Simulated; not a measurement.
# CdIn2Te4, a composed functional: a self-consistent calculation at fixed positions

Program: an electronic-structure code (development build), plane waves with its own PAW datasets. The cell is a slab in vacuum. It was generated, and needn't be a real material.

## Input

Lengths are in Å, energies in eV and positions fractional. Keys for the starting density, mixing and convergence are left out.

```yaml
crystal:
  lattice:
    - [6.163271, 0.0, 0.0]
    - [-3.083292, 6.933033, 0.0]
    - [0.0, 0.0, 21.28070878]
  atoms:
    - { symbol: Cd, position: [0.162867, 0.294606, 0.56096317] }
    - { symbol: In, position: [0.549253, 0.088861, 0.43274644] }
    - { symbol: In, position: [0.864678, 0.705582, 0.50324133] }
    - { symbol: Te, position: [0.555987, 0.618377, 0.60057721] }
    - { symbol: Te, position: [0.643539, 0.773437, 0.39942279] }
    - { symbol: Te, position: [0.970702, 0.397785, 0.46523159] }
    - { symbol: Te, position: [0.256227, 0.002215, 0.53402281] }
kpoints:
  mp_grid: { grid: [3, 3, 1], shift: [0.0, 0.5, 0.0] }
magnetization:
  spin_polarized: false
scf:
  occupations: { method: fermi_dirac }
  lower_state_search: "off"
hamiltonian:
  pseudopotentials: { kind: paw }
  xc: { exchange: { rpbe: 0.2, pbe: 0.8 }, correlation: lda }
efield:
  axis: 3
  dipole_correction: true
basis:
  ecutwfc: 420
```

## Result

- Free energy: -47787.0827 eV per cell, -6826.7261 eV per atom (its zero depends on the PAW datasets)
- Energy extrapolated to zero smearing: -47787.0462 eV per cell
- Valence electrons: 110
- k-points at the start of the run: 5
- Spin: not polarised

Electrons near each atom are the smooth valence density's integral over a sphere (radii in Å: Cd 1.40, In 1.40, Te 1.40). The spheres may overlap, only waves up to 11 Å⁻¹ are summed, and the values aren't ionic charges.

| Atom | Electrons |
|---|---|
| Cd 1 | 18.83 |
| In 2 | 11.43 |
| In 3 | 11.59 |
| Te 4 | 14.14 |
| Te 5 | 14.13 |
| Te 6 | 14.21 |
| Te 7 | 14.29 |

Long-wave Fourier components of the smooth valence density, as its integral over the cell times exp(-iG·r), in electrons:

| h k l | d, Å | Re | Im |
|---|---|---|---|
| 0 0 1 | 21.281 | -99.2 | 2.34 |
| 0 0 2 | 10.640 | 71.0 | -4.53 |
| 0 0 3 | 7.094 | -36.0 | 6.33 |
| 0 1 0 | 6.933 | -4.22 | 2.67 |
| 0 1 1 | 6.592 | 7.73 | -7.76 |
| 0 1 -1 | 6.592 | -1.57 | 7.86 |
| 0 1 2 | 5.809 | -8.04 | 5.35 |
| 0 1 -2 | 5.809 | 7.37 | -18.0 |
| 1 -1 0 | 5.633 | 16.7 | 8.80 |
| 1 0 0 | 5.631 | -2.46 | 0.75 |
| 1 -1 1 | 5.445 | -11.3 | 7.72 |
| 1 -1 -1 | 5.445 | -14.0 | -18.4 |
| 1 0 1 | 5.444 | 11.9 | 3.23 |
| 1 0 -1 | 5.444 | -15.1 | -0.77 |

This state isn't known to be the ground state.
